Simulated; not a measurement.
# BaMn2Ni2O8, PBE +U: a self-consistent calculation at fixed positions

Program: an electronic-structure code (development build), plane waves with its own PAW datasets. The cell is a known structure type with other elements put in, at an estimated volume. It was generated, and needn't be a real material.

## Input

Lengths are in Å, energies in eV and positions fractional. Keys for the starting density, mixing and convergence are left out.

```yaml
crystal:
  lattice:
    - [2.55361059, 4.42298026, 0.0]
    - [-2.55361059, 4.42298026, 0.0]
    - [0.0, -2.94865317, 7.54634882]
  atoms:
    - { symbol: Ba, position: [0.0, 0.0, 0.0] }
    - { symbol: Mn, position: [0.42458, 0.42458, 0.27374], spin: 4.5 }
    - { symbol: Mn, position: [0.57542, 0.57542, 0.72626], spin: 4.5 }
    - { symbol: Ni, position: [0.16972, 0.16972, 0.50916], spin: 2.0 }
    - { symbol: Ni, position: [0.83028, 0.83028, 0.49084], spin: 2.0 }
    - { symbol: O, position: [0.3507, 0.3507, 0.0521] }
    - { symbol: O, position: [0.6493, 0.6493, 0.9479] }
    - { symbol: O, position: [0.8775, 0.5655, 0.6585] }
    - { symbol: O, position: [0.2155, 0.8775, 0.6585] }
    - { symbol: O, position: [0.5655, 0.2155, 0.6585] }
    - { symbol: O, position: [0.1225, 0.4345, 0.3415] }
    - { symbol: O, position: [0.7845, 0.1225, 0.3415] }
    - { symbol: O, position: [0.4345, 0.7845, 0.3415] }
kpoints:
  mp_grid: { grid: [4, 4, 3], shift: [0.5, 0.5, 0.0] }
magnetization:
  spin_polarized: true
scf:
  occupations: { method: methfessel_paxton, width: 0.0159 }
hamiltonian:
  pseudopotentials: { kind: paw }
  xc: pbe
  hubbard:
    projectors: all-electron-ortho-atomic
    sites:
      - { species: Mn, l: d, u_eff: 4.03 }
      - { species: Ni, l: d, u_eff: 2.61 }
basis:
  ecutwfc: 420
```

## Result

- Free energy: -29957.4816 eV per cell, -2304.4217 eV per atom (its zero depends on the PAW datasets)
- Energy extrapolated to zero smearing: -29957.4816 eV per cell
- Valence electrons: 124
- k-points at the start of the run: 24
- Spin: collinear
- Total spin moment of the cell: about 0.0 μB

Electrons near each atom are the smooth valence density's integral over a sphere (radii in Å: Ba 1.40, Mn 1.40, Ni 1.38, O 0.95). The spheres may overlap, only waves up to 11 Å⁻¹ are summed, and the values aren't ionic charges. The spin moments are the program's own, from other spheres that don't overlap.

| Atom | Electrons | Spin moment, μB |
|---|---|---|
| Ba 1 | 7.29 | 0.00 |
| Mn 2 | 16.54 | 1.64 |
| Mn 3 | 16.54 | 1.64 |
| Ni 4 | 17.50 | -1.58 |
| Ni 5 | 17.50 | -1.58 |
| O 6 | 5.64 | -0.06 |
| O 7 | 5.64 | -0.06 |
| O 8 | 5.66 | -0.10 |
| O 9 | 5.66 | -0.10 |
| O 10 | 5.66 | -0.10 |
| O 11 | 5.66 | -0.10 |
| O 12 | 5.66 | -0.10 |
| O 13 | 5.66 | -0.10 |

Long-wave Fourier components of the smooth valence density, as its integral over the cell times exp(-iG·r), in electrons:

| h k l | d, Å | Re | Im |
|---|---|---|---|
| 0 0 1 | 7.546 | -37.8 | 0.00 |
| 1 0 0 | 4.341 | -7.06 | 0.00 |
| 1 1 -1 | 4.341 | -7.06 | 0.00 |
| 0 1 0 | 4.341 | -7.06 | 0.00 |
| 1 0 -1 | 4.120 | 0.82 | 0.00 |
| 0 1 -1 | 4.120 | 0.82 | 0.00 |
| 1 1 0 | 4.120 | 0.82 | 0.00 |
| 0 0 2 | 3.773 | 7.81 | 0.00 |
| 1 1 -2 | 3.485 | -24.0 | 0.00 |
| 0 1 1 | 3.485 | -24.0 | 0.00 |
| 1 0 1 | 3.485 | -24.0 | 0.00 |
| 1 0 -2 | 3.164 | 33.9 | 0.00 |
| 0 1 -2 | 3.164 | 33.9 | 0.00 |
| 1 1 1 | 3.164 | 33.9 | 0.00 |

This state isn't known to be the ground state.
